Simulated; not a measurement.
# Cu2, RPBE: a self-consistent calculation at fixed positions

Program: an electronic-structure code (development build), plane waves with its own PAW datasets. The cell is a known structure type with other elements put in, at an estimated volume. It was generated, and needn't be a real material.

## Input

Lengths are in Å, energies in eV and positions fractional. Keys for the starting density, mixing and convergence are left out.

```yaml
crystal:
  lattice:
    - [1.42213, 2.463199, 0.0]
    - [-1.42213, 2.463199, 0.0]
    - [0.0, 0.0, 4.465042]
  atoms:
    - { symbol: Cu, position: [0.33333, 0.33334, 0.25] }
    - { symbol: Cu, position: [0.66666, 0.66667, 0.75] }
kpoints:
  mp_grid: { grid: [7, 7, 4], shift: [0.0, 0.0, 0.0] }
magnetization:
  spin_polarized: false
scf:
  occupations: { method: fermi_dirac }
  lower_state_search: "off"
hamiltonian:
  pseudopotentials: { kind: paw }
  xc: rpbe
basis:
  ecutwfc: 420
```

## Result

- Free energy: -13260.3374 eV per cell, -6630.1687 eV per atom (its zero depends on the PAW datasets)
- Energy extrapolated to zero smearing: -13260.3270 eV per cell
- Valence electrons: 38
- k-points at the start of the run: 24
- Spin: not polarised

Electrons near each atom are the smooth valence density's integral over a sphere (radii in Å: Cu 1.40). The spheres may overlap, only waves up to 11 Å⁻¹ are summed, and the values aren't ionic charges.

| Atom | Electrons |
|---|---|
| Cu 1 | 18.14 |
| Cu 2 | 18.14 |

Long-wave Fourier components of the smooth valence density, as its integral over the cell times exp(-iG·r), in electrons:

| h k l | d, Å | Re | Im |
|---|---|---|---|
| 0 1 0 | 2.463 | -13.1 | 0.00 |
| 1 0 0 | 2.463 | -13.1 | 0.00 |
| 1 1 0 | 2.463 | -13.1 | 0.00 |
| 0 0 2 | 2.232 | -24.6 | 0.00 |
| 0 1 1 | 2.157 | -20.8 | 0.00 |
| 0 1 -1 | 2.157 | 20.8 | 0.00 |
| 1 0 1 | 2.157 | -20.8 | 0.00 |
| 1 0 -1 | 2.157 | 20.8 | 0.00 |
| 1 1 1 | 2.157 | 20.8 | 0.00 |
| 1 1 -1 | 2.157 | -20.8 | 0.00 |
| 0 1 2 | 1.654 | 9.64 | 0.00 |
| 0 1 -2 | 1.654 | 9.64 | 0.00 |
| 1 0 2 | 1.654 | 9.64 | 0.00 |
| 1 0 -2 | 1.654 | 9.64 | 0.00 |

This state isn't known to be the ground state.
